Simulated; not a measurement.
# Pt3Sn, PBE: a self-consistent calculation at fixed positions

Program: an electronic-structure code (development build), plane waves with its own PAW datasets. The cell is strained, with displaced atoms. It was generated, and needn't be a real material.

## Input

Lengths are in Å, energies in eV and positions fractional. Keys for the starting density, mixing and convergence are left out.

```yaml
crystal:
  lattice:
    - [4.080579, 0.013995, 0.022641]
    - [0.013995, 4.052553, -0.01028]
    - [0.022641, -0.01028, 4.145063]
  atoms:
    - { symbol: Pt, position: [0.07586, 0.520288, 0.433614] }
    - { symbol: Pt, position: [0.468769, 0.014368, 0.494945] }
    - { symbol: Pt, position: [0.481098, 0.47081, 0.986469] }
    - { symbol: Sn, position: [0.004571, 0.061866, 0.119762] }
kpoints:
  mp_grid: { grid: [5, 5, 4], shift: [0.0, 0.5, 0.0] }
magnetization:
  spin_polarized: false
scf:
  occupations: { method: fermi_dirac }
  lower_state_search: "off"
hamiltonian:
  pseudopotentials: { kind: paw }
  xc: pbe
basis:
  ecutwfc: 420
```

## Result

- Free energy: -43591.8075 eV per cell, -10897.9519 eV per atom (its zero depends on the PAW datasets)
- Energy extrapolated to zero smearing: -43591.7912 eV per cell
- Valence electrons: 68
- k-points at the start of the run: 51
- Spin: not polarised

Electrons near each atom are the smooth valence density's integral over a sphere (radii in Å: Pt 1.40, Sn 1.40). The spheres may overlap, only waves up to 11 Å⁻¹ are summed, and the values aren't ionic charges.

| Atom | Electrons |
|---|---|
| Pt 1 | 17.42 |
| Pt 2 | 17.18 |
| Pt 3 | 17.09 |
| Sn 4 | 12.81 |

Long-wave Fourier components of the smooth valence density, as its integral over the cell times exp(-iG·r), in electrons:

| h k l | d, Å | Re | Im |
|---|---|---|---|
| 0 0 1 | 4.145 | -5.11 | -11.8 |
| 1 0 0 | 4.080 | -4.63 | -10.8 |
| 0 1 0 | 4.052 | -3.95 | -5.80 |
| 1 0 1 | 2.924 | -5.03 | -4.75 |
| 0 1 -1 | 2.905 | -4.56 | -2.42 |
| 1 0 -1 | 2.892 | -0.80 | 14.8 |
| 0 1 1 | 2.890 | -7.29 | -6.32 |
| 1 1 0 | 2.885 | -1.92 | 4.76 |
| 1 -1 0 | 2.865 | -2.10 | 2.67 |
| 1 1 1 | 2.373 | 26.5 | -3.09 |
| 1 -1 1 | 2.370 | 30.4 | 0.90 |
| 1 1 -1 | 2.363 | 26.6 | -2.53 |
| 1 -1 -1 | 2.345 | 24.6 | 0.82 |
| 0 0 2 | 2.072 | 18.3 | 1.19 |

This state isn't known to be the ground state.
